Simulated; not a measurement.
# CaTl, PBE: a self-consistent calculation at fixed positions

Program: an electronic-structure code (development build), plane waves with its own PAW datasets. The cell matches entry 9008809 of the Crystallography Open Database, at 1.020 times its volume per atom.

## Input

Lengths are in Å, energies in eV and positions fractional. Keys for the starting density, mixing and convergence are left out.

```yaml
crystal:
  lattice:
    - [3.872732, 0.0, 0.0]
    - [0.0, 3.872732, 0.0]
    - [0.0, 0.0, 3.872732]
  atoms:
    - { symbol: Ca, position: [0.0, 0.0, 0.0] }
    - { symbol: Tl, position: [0.5, 0.5, 0.5] }
kpoints:
  mp_grid: { grid: [5, 5, 5], shift: [0.0, 0.0, 0.0] }
magnetization:
  spin_polarized: false
scf:
  occupations: { method: gaussian, width: 0.1316 }
  lower_state_search: "off"
hamiltonian:
  pseudopotentials: { kind: paw }
  xc: pbe
basis:
  ecutwfc: 420
```

## Result

- Free energy: -13261.8413 eV per cell, -6630.9206 eV per atom (its zero depends on the PAW datasets)
- Energy extrapolated to zero smearing: -13261.8322 eV per cell
- Valence electrons: 23
- k-points at the start of the run: 10
- Spin: not polarised

Electrons near each atom are the smooth valence density's integral over a sphere (radii in Å: Ca 1.40, Tl 1.40). The spheres may overlap, only waves up to 11 Å⁻¹ are summed, and the values aren't ionic charges.

| Atom | Electrons |
|---|---|
| Ca 1 | 8.41 |
| Tl 2 | 11.34 |

Long-wave Fourier components of the smooth valence density, as its integral over the cell times exp(-iG·r), in electrons:

| h k l | d, Å | Re | Im |
|---|---|---|---|
| 0 0 1 | 3.873 | -2.03 | 0.00 |
| 0 1 0 | 3.873 | -2.03 | 0.00 |
| 1 0 0 | 3.873 | -2.03 | 0.00 |
| 0 1 1 | 2.738 | 11.3 | 0.00 |
| 0 1 -1 | 2.738 | 11.3 | 0.00 |
| 1 0 1 | 2.738 | 11.3 | 0.00 |
| 1 0 -1 | 2.738 | 11.3 | 0.00 |
| 1 1 0 | 2.738 | 11.3 | 0.00 |
| 1 -1 0 | 2.738 | 11.3 | 0.00 |
| 1 1 1 | 2.236 | -0.35 | 0.00 |
| 1 1 -1 | 2.236 | -0.35 | 0.00 |
| 1 -1 1 | 2.236 | -0.35 | 0.00 |
| 1 -1 -1 | 2.236 | -0.35 | 0.00 |
| 0 0 2 | 1.936 | 6.98 | 0.00 |

This state isn't known to be the ground state.
